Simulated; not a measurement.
# Ag4I4O2, LDA with spin-orbit coupling: a self-consistent calculation at fixed positions

Program: an electronic-structure code (development build), plane waves with its own PAW datasets. The cell is a known structure type with other elements put in, at an estimated volume. It was generated, and needn't be a real material.

## Input

Lengths are in Å, energies in eV and positions fractional. Keys for the starting density, mixing and convergence are left out.

```yaml
crystal:
  lattice:
    - [-4.332971, 5.58451, 0.0]
    - [4.332971, 0.0, 5.636812]
    - [4.332971, 5.58451, 0.0]
  atoms:
    - { symbol: Ag, position: [0.5, 0.0, 0.5] }
    - { symbol: Ag, position: [0.5, 0.0, 0.0] }
    - { symbol: Ag, position: [0.0, 0.5, 0.5] }
    - { symbol: Ag, position: [0.5, 0.5, 0.5] }
    - { symbol: I, position: [0.32412, 0.64824, 0.92588] }
    - { symbol: I, position: [0.92588, 0.85176, 0.32412] }
    - { symbol: I, position: [0.67588, 0.35176, 0.07412] }
    - { symbol: I, position: [0.07412, 0.14824, 0.67588] }
    - { symbol: O, position: [0.625, 0.25, 0.625] }
    - { symbol: O, position: [0.375, 0.75, 0.375] }
kpoints:
  mp_grid: { grid: [3, 3, 3], shift: [0.0, 0.0, 0.0] }
magnetization:
  noncollinear: true
  spin_orbit: true
scf:
  occupations: { method: methfessel_paxton, width: 0.056 }
hamiltonian:
  pseudopotentials: { kind: paw_fr }
  xc: lda
basis:
  ecutwfc: 420
```

## Result

- Free energy: -60382.1054 eV per cell, -6038.2105 eV per atom (its zero depends on the PAW datasets)
- Energy extrapolated to zero smearing: -60382.1052 eV per cell
- Valence electrons: 156
- k-points at the start of the run: 8
- Spin: spinor wavefunctions, with every site's spin moment under 0.01 μB

Electrons near each atom are the smooth valence density's integral over a sphere (radii in Å: Ag 1.40, I 1.40, O 0.95). The spheres may overlap, only waves up to 11 Å⁻¹ are summed, and the values aren't ionic charges.

| Atom | Electrons |
|---|---|
| Ag 1 | 18.03 |
| Ag 2 | 18.03 |
| Ag 3 | 18.03 |
| Ag 4 | 18.03 |
| I 5 | 15.08 |
| I 6 | 15.08 |
| I 7 | 15.08 |
| I 8 | 15.08 |
| O 9 | 5.42 |
| O 10 | 5.42 |

Long-wave Fourier components of the smooth valence density, as its integral over the cell times exp(-iG·r), in electrons:

| h k l | d, Å | Re | Im |
|---|---|---|---|
| 0 0 1 | 5.852 | -28.6 | 0.00 |
| 0 1 1 | 5.852 | 28.6 | 0.00 |
| 1 0 0 | 5.852 | -28.6 | 0.00 |
| 1 -1 0 | 5.852 | -28.6 | 0.00 |
| 1 1 1 | 3.967 | 29.4 | 0.00 |
| 1 -1 1 | 3.967 | -29.4 | 0.00 |
| 1 -2 -1 | 3.435 | 26.5 | 0.00 |
| 1 0 -1 | 3.435 | -26.5 | 0.00 |
| 0 1 2 | 3.423 | -54.1 | 0.00 |
| 2 -1 0 | 3.423 | 54.1 | 0.00 |
| 0 1 -1 | 3.294 | -4.99 | 0.00 |
| 0 2 1 | 3.294 | 4.99 | 0.00 |
| 1 1 0 | 3.294 | 4.99 | 0.00 |
| 1 -2 0 | 3.294 | 4.99 | 0.00 |

This state isn't known to be the ground state.
